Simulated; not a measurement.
# Se8La4Cu4, a composed functional: a self-consistent calculation at fixed positions

Program: an electronic-structure code (development build), plane waves with its own PAW datasets. The cell is a slab in vacuum. It was generated, and needn't be a real material.

## Input

Lengths are in Å, energies in eV and positions fractional. Keys for the starting density, mixing and convergence are left out.

```yaml
crystal:
  lattice:
    - [7.627961, 0.0, 0.0]
    - [0.183534, 7.347933, 0.0]
    - [0.0, 0.0, 23.32591999]
  atoms:
    - { symbol: Se, position: [0.235941, 0.850409, 0.63559851] }
    - { symbol: Se, position: [0.751609, 0.378632, 0.58166659] }
    - { symbol: Se, position: [0.693878, 0.880765, 0.58307965] }
    - { symbol: Se, position: [0.206401, 0.3547, 0.63176167] }
    - { symbol: La, position: [0.032603, 0.09236, 0.55468926] }
    - { symbol: La, position: [0.549645, 0.287561, 0.37216616] }
    - { symbol: La, position: [0.952322, 0.796787, 0.36440149] }
    - { symbol: La, position: [0.429846, 0.597874, 0.5496654] }
    - { symbol: Se, position: [0.381067, 0.197306, 0.48717983] }
    - { symbol: Se, position: [0.885824, 0.170304, 0.43040476] }
    - { symbol: Se, position: [0.605573, 0.67117, 0.43368008] }
    - { symbol: Se, position: [0.099445, 0.712361, 0.48871798] }
    - { symbol: Cu, position: [0.65654, 0.993688, 0.48271891] }
    - { symbol: Cu, position: [0.14925, 0.404902, 0.43668601] }
    - { symbol: Cu, position: [0.340215, 0.912962, 0.44115972] }
    - { symbol: Cu, position: [0.832738, 0.488582, 0.4795559] }
kpoints:
  mp_grid: { grid: [3, 3, 1], shift: [0.5, 0.0, 0.0] }
magnetization:
  spin_polarized: false
scf:
  occupations: { method: gaussian, width: 0.0332 }
  lower_state_search: "off"
hamiltonian:
  pseudopotentials: { kind: paw }
  xc: { exchange: { pbe: 0.5, rpw86: 0.5 }, correlation: pbe }
efield:
  axis: 3
  dipole_correction: true
  amplitude: 0.008
basis:
  ecutwfc: 420
```

## Result

- Free energy: -95566.9482 eV per cell, -5972.9343 eV per atom (its zero depends on the PAW datasets)
- Energy extrapolated to zero smearing: -95566.9413 eV per cell
- Valence electrons: 248
- k-points at the start of the run: 5
- Spin: not polarised

Electrons near each atom are the smooth valence density's integral over a sphere (radii in Å: Se 1.40, La 1.40, Cu 1.40). The spheres may overlap, only waves up to 11 Å⁻¹ are summed, and the values aren't ionic charges.

| Atom | Electrons |
|---|---|
| Se 1 | 14.77 |
| Se 2 | 14.88 |
| Se 3 | 14.87 |
| Se 4 | 14.77 |
| La 5 | 8.18 |
| La 6 | 8.11 |
| La 7 | 8.09 |
| La 8 | 8.17 |
| Se 9 | 15.07 |
| Se 10 | 15.07 |
| Se 11 | 15.06 |
| Se 12 | 15.04 |
| Cu 13 | 18.45 |
| Cu 14 | 18.28 |
| Cu 15 | 18.37 |
| Cu 16 | 18.42 |

Long-wave Fourier components of the smooth valence density, as its integral over the cell times exp(-iG·r), in electrons:

| h k l | d, Å | Re | Im |
|---|---|---|---|
| 0 0 1 | 23.326 | -217 | -3.49 |
| 0 0 2 | 11.663 | 141 | 12.7 |
| 0 0 3 | 7.775 | -58.5 | -30.0 |
| 1 0 0 | 7.626 | 1.65 | 0.40 |
| 0 1 0 | 7.348 | 2.42 | -0.69 |
| 1 0 1 | 7.248 | 12.1 | -4.28 |
| 1 0 -1 | 7.248 | -11.9 | -6.22 |
| 0 1 1 | 7.008 | -3.15 | 1.09 |
| 0 1 -1 | 7.008 | -0.93 | 0.79 |
| 1 0 2 | 6.382 | -14.0 | 14.5 |
| 1 0 -2 | 6.382 | 6.33 | 15.9 |
| 0 1 2 | 6.217 | 3.22 | -1.34 |
| 0 1 -2 | 6.217 | -0.50 | -0.74 |
| 0 0 4 | 5.832 | 2.45 | 51.1 |

This state isn't known to be the ground state.
